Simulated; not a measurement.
# Hg2Cl8PdSc2, PBE: a self-consistent calculation at fixed positions

Program: an electronic-structure code (development build), plane waves with its own PAW datasets. The cell is disordered. It was generated, and needn't be a real material.

## Input

Lengths are in Å, energies in eV and positions fractional. Keys for the starting density, mixing and convergence are left out.

```yaml
crystal:
  lattice:
    - [6.546463, 1.27787, -0.506305]
    - [0.399181, 7.530459, -0.262098]
    - [-0.163944, 0.142118, 7.216182]
  atoms:
    - { symbol: Hg, position: [0.452923, 0.232665, 0.051724] }
    - { symbol: Hg, position: [0.40017, 0.975807, 0.382274] }
    - { symbol: Cl, position: [0.873513, 0.049371, 0.93049] }
    - { symbol: Cl, position: [0.864589, 0.494853, 0.8649] }
    - { symbol: Cl, position: [0.47837, 0.503226, 0.697191] }
    - { symbol: Cl, position: [0.741512, 0.822196, 0.670748] }
    - { symbol: Cl, position: [0.492757, 0.843114, 0.955572] }
    - { symbol: Cl, position: [0.139937, 0.191895, 0.746358] }
    - { symbol: Pd, position: [0.693209, 0.547907, 0.237204] }
    - { symbol: Sc, position: [0.153674, 0.667571, 0.16169] }
    - { symbol: Sc, position: [0.867878, 0.091957, 0.383065] }
    - { symbol: Cl, position: [0.04058, 0.509071, 0.540908] }
    - { symbol: Cl, position: [0.157336, 0.80978, 0.688336] }
kpoints:
  mp_grid: { grid: [3, 3, 3], shift: [0.5, 0.5, 0.5] }
magnetization:
  spin_polarized: false
scf:
  occupations: { method: fermi_dirac }
  lower_state_search: "off"
hamiltonian:
  pseudopotentials: { kind: paw }
  xc: pbe
basis:
  ecutwfc: 420
```

## Result

- Free energy: -47505.7361 eV per cell, -3654.2874 eV per atom (its zero depends on the PAW datasets)
- Energy extrapolated to zero smearing: -47505.5212 eV per cell
- Valence electrons: 136
- k-points at the start of the run: 14
- Spin: not polarised

Electrons near each atom are the smooth valence density's integral over a sphere (radii in Å: Hg 1.40, Cl 1.28, Pd 1.40, Sc 1.40). The spheres may overlap, only waves up to 11 Å⁻¹ are summed, and the values aren't ionic charges.

| Atom | Electrons |
|---|---|
| Hg 1 | 18.39 |
| Hg 2 | 18.43 |
| Cl 3 | 6.08 |
| Cl 4 | 6.05 |
| Cl 5 | 6.03 |
| Cl 6 | 6.07 |
| Cl 7 | 6.07 |
| Cl 8 | 6.06 |
| Pd 9 | 16.83 |
| Sc 10 | 9.01 |
| Sc 11 | 9.03 |
| Cl 12 | 6.04 |
| Cl 13 | 6.04 |

Long-wave Fourier components of the smooth valence density, as its integral over the cell times exp(-iG·r), in electrons:

| h k l | d, Å | Re | Im |
|---|---|---|---|
| 0 1 0 | 7.315 | 5.36 | 1.77 |
| 0 0 1 | 7.187 | 5.36 | -14.9 |
| 1 0 0 | 6.457 | -16.9 | 1.34 |
| 1 1 0 | 5.563 | -9.59 | -7.82 |
| 0 1 1 | 5.145 | -10.3 | -11.9 |
| 0 1 -1 | 5.109 | -9.27 | -11.7 |
| 1 0 -1 | 5.042 | -15.4 | -14.1 |
| 1 0 1 | 4.596 | -6.31 | 18.5 |
| 1 1 -1 | 4.568 | 7.67 | 14.5 |
| 1 -1 0 | 4.343 | -6.37 | -20.5 |
| 1 1 1 | 4.248 | -4.49 | 16.3 |
| 1 -1 -1 | 3.832 | 24.0 | -22.3 |
| 0 2 0 | 3.658 | 15.8 | -14.0 |
| 1 -1 1 | 3.612 | -9.40 | 0.35 |

This state isn't known to be the ground state.
